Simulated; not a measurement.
# Cu2La2Se2O2, PBE +U: a self-consistent calculation at fixed positions

Program: an electronic-structure code (development build), plane waves with its own PAW datasets. The cell is strained, with displaced atoms. It was generated, and needn't be a real material.

## Input

Lengths are in Å, energies in eV and positions fractional. Keys for the starting density, mixing and convergence are left out.

```yaml
crystal:
  lattice:
    - [3.992034, 0.073331, 0.067371]
    - [0.073331, 3.99779, 0.034004]
    - [0.145729, 0.073553, 8.871453]
  atoms:
    - { symbol: Cu, position: [0.25538, 0.722146, 0.500736] }
    - { symbol: Cu, position: [0.754541, 0.246851, 0.502079] }
    - { symbol: La, position: [0.255629, 0.248089, 0.135931] }
    - { symbol: La, position: [0.755409, 0.748786, 0.862815] }
    - { symbol: Se, position: [0.269641, 0.23275, 0.666292] }
    - { symbol: Se, position: [0.750556, 0.757292, 0.32837] }
    - { symbol: O, position: [0.262634, 0.726857, 0.003684] }
    - { symbol: O, position: [0.766551, 0.251181, 0.989166] }
kpoints:
  mp_grid: { grid: [5, 5, 2], shift: [0.5, 0.0, 0.0] }
magnetization:
  spin_polarized: true
scf:
  occupations: { method: fermi_dirac }
hamiltonian:
  pseudopotentials: { kind: paw }
  xc: pbe
  hubbard:
    projectors: all-electron-atomic
    sites: [{ species: Cu, l: d, u_eff: 4.73 }]
basis:
  ecutwfc: 420
```

## Result

- Free energy: -37833.8961 eV per cell, -4729.2370 eV per atom (its zero depends on the PAW datasets)
- Energy extrapolated to zero smearing: -37833.8961 eV per cell
- Valence electrons: 104
- k-points at the start of the run: 26
- Spin: collinear, with every site's spin moment under 0.01 μB

Electrons near each atom are the smooth valence density's integral over a sphere (radii in Å: Cu 1.40, La 1.40, Se 1.40, O 0.95). The spheres may overlap, only waves up to 11 Å⁻¹ are summed, and the values aren't ionic charges.

| Atom | Electrons |
|---|---|
| Cu 1 | 18.59 |
| Cu 2 | 18.60 |
| La 3 | 8.36 |
| La 4 | 8.39 |
| Se 5 | 15.22 |
| Se 6 | 15.19 |
| O 7 | 5.75 |
| O 8 | 5.75 |

Long-wave Fourier components of the smooth valence density, as its integral over the cell times exp(-iG·r), in electrons:

| h k l | d, Å | Re | Im |
|---|---|---|---|
| 0 0 1 | 8.867 | -27.3 | 0.39 |
| 0 0 2 | 4.433 | 28.2 | -0.58 |
| 0 1 0 | 3.995 | -1.31 | -0.23 |
| 1 0 0 | 3.988 | -1.48 | 0.10 |
| 1 0 1 | 3.683 | 13.5 | -0.75 |
| 0 1 1 | 3.664 | 14.5 | 1.07 |
| 0 1 -1 | 3.621 | -13.0 | -0.08 |
| 1 0 -1 | 3.594 | -11.6 | 1.26 |
| 1 0 2 | 3.015 | -26.6 | 0.77 |
| 0 1 2 | 2.992 | -29.7 | -1.59 |
| 0 0 3 | 2.956 | -5.20 | 2.39 |
| 0 1 -2 | 2.945 | 21.6 | -0.29 |
| 1 0 -2 | 2.918 | 27.0 | -2.28 |
| 1 1 0 | 2.875 | 8.64 | 2.57 |

This state isn't known to be the ground state.
